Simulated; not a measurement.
# Hf2S2Au2, a composed functional: a self-consistent calculation at fixed positions

Program: an electronic-structure code (development build), plane waves with its own PAW datasets. The cell is disordered. It was generated, and needn't be a real material.

## Input

Lengths are in Å, energies in eV and positions fractional. Keys for the starting density, mixing and convergence are left out.

```yaml
crystal:
  lattice:
    - [6.132573, -0.181512, 0.445491]
    - [-0.281695, 4.778575, -0.837094]
    - [-1.041924, -0.465724, 4.8708]
  atoms:
    - { symbol: Hf, position: [0.66315, 0.574707, 0.265667] }
    - { symbol: Hf, position: [0.694921, 0.987568, 0.857284] }
    - { symbol: S, position: [0.959575, 0.374786, 0.647253] }
    - { symbol: S, position: [0.297948, 0.871437, 0.125781] }
    - { symbol: Au, position: [0.388686, 0.406263, 0.678474] }
    - { symbol: Au, position: [0.121567, 0.880461, 0.610545] }
kpoints:
  mp_grid: { grid: [3, 4, 4], shift: [0.0, 0.0, 0.0] }
magnetization:
  spin_polarized: false
scf:
  occupations: { method: tetrahedron }
  lower_state_search: "off"
hamiltonian:
  pseudopotentials: { kind: paw }
  xc:
    exchange: { pbe: { weight: 1.0, kappa: 0.977, mu: 0.2531 } }
    correlation: { pbe: { weight: 1.0, beta: 0.0869 } }
basis:
  ecutwfc: 420
```

## Result

- Free energy: -59733.3166 eV per cell, -9955.5528 eV per atom (its zero depends on the PAW datasets)
- Valence electrons: 102
- k-points at the start of the run: 26
- Spin: not polarised

Electrons near each atom are the smooth valence density's integral over a sphere (radii in Å: Hf 1.40, S 1.32, Au 1.40). The spheres may overlap, only waves up to 11 Å⁻¹ are summed, and the values aren't ionic charges.

| Atom | Electrons |
|---|---|
| Hf 1 | 23.71 |
| Hf 2 | 23.71 |
| S 3 | 5.24 |
| S 4 | 5.14 |
| Au 5 | 17.82 |
| Au 6 | 17.79 |

Long-wave Fourier components of the smooth valence density, as its integral over the cell times exp(-iG·r), in electrons:

| h k l | d, Å | Re | Im |
|---|---|---|---|
| 1 0 0 | 6.037 | -17.3 | 15.7 |
| 0 0 1 | 4.781 | -6.86 | 19.6 |
| 0 1 0 | 4.664 | 0.64 | 13.4 |
| 1 0 -1 | 4.091 | -23.2 | 13.2 |
| 1 -1 0 | 3.965 | 20.1 | -3.65 |
| 0 1 -1 | 3.892 | 1.99 | -25.7 |
| 1 0 1 | 3.479 | 4.13 | 22.3 |
| 1 1 0 | 3.467 | 10.4 | 5.21 |
| 1 1 -1 | 3.300 | 27.6 | 4.98 |
| 1 -1 1 | 3.243 | -29.3 | 11.4 |
| 2 0 0 | 3.019 | -18.8 | -24.2 |
| 0 1 1 | 2.969 | 22.2 | 21.6 |
| 1 -1 -1 | 2.891 | 7.14 | 24.8 |
| 2 0 -1 | 2.767 | -1.86 | -3.91 |

This state isn't known to be the ground state.
